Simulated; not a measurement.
# NH3, r2SCAN: a self-consistent calculation at fixed positions

Program: an electronic-structure code (development build), plane waves with its own PAW datasets. The system is an isolated atom, molecule or cluster in a periodic box.

## Input

Lengths are in Å, energies in eV and positions fractional. Keys for the starting density, mixing and convergence are left out.

```yaml
crystal:
  lattice:
    - [9.784811, 0.0, 0.0]
    - [0.0, 9.722295, 0.0]
    - [0.0, 0.0, 10.127639]
  atoms:
    - { symbol: "N", position: [0.533557113, 0.457553343, 0.517532339] }
    - { symbol: H, position: [0.558344681, 0.55550478, 0.55929865] }
    - { symbol: H, position: [0.441655319, 0.44449522, 0.573295041] }
    - { symbol: H, position: [0.472590409, 0.492390874, 0.426704959] }
kpoints:
  mp_grid: { grid: [1, 1, 1], shift: [0.0, 0.0, 0.0] }
magnetization:
  spin_polarized: false
scf:
  occupations: { method: methfessel_paxton, width: 0.1664 }
  lower_state_search: "off"
hamiltonian:
  pseudopotentials: { kind: paw }
  xc: r2scan
basis:
  ecutwfc: 500
```

## Result

- Free energy: -433.1648 eV per cell, -108.2912 eV per atom (its zero depends on the PAW datasets)
- Energy extrapolated to zero smearing: -433.1648 eV per cell
- Valence electrons: 8
- k-points at the start of the run: 1
- Spin: not polarised

Electrons near each atom are the smooth valence density's integral over a sphere (radii in Å: N 1.02, H 0.66). The spheres may overlap, only waves up to 11 Å⁻¹ are summed, and the values aren't ionic charges.

| Atom | Electrons |
|---|---|
| N 1 | 5.20 |
| H 2 | 0.88 |
| H 3 | 0.89 |
| H 4 | 0.77 |

Long-wave Fourier components of the smooth valence density, as its integral over the cell times exp(-iG·r), in electrons:

| h k l | d, Å | Re | Im |
|---|---|---|---|
| 0 0 1 | 10.128 | -7.44 | 0.86 |
| 1 0 0 | 9.785 | -7.41 | 1.00 |
| 0 1 0 | 9.722 | -7.35 | -1.46 |
| 1 0 1 | 7.037 | 6.76 | -1.75 |
| 1 0 -1 | 7.037 | 7.04 | -0.19 |
| 0 1 1 | 7.014 | 7.00 | 0.61 |
| 0 1 -1 | 7.014 | 6.68 | 2.15 |
| 1 1 0 | 6.897 | 6.96 | 0.45 |
| 1 -1 0 | 6.897 | 6.68 | -2.26 |
| 1 1 1 | 5.700 | -6.51 | 0.27 |
| 1 1 -1 | 5.700 | -6.49 | -1.07 |
| 1 -1 1 | 5.700 | -5.93 | 2.89 |
| 1 -1 -1 | 5.700 | -6.48 | 1.43 |
| 0 0 2 | 5.064 | 6.00 | -1.49 |

This state isn't known to be the ground state.
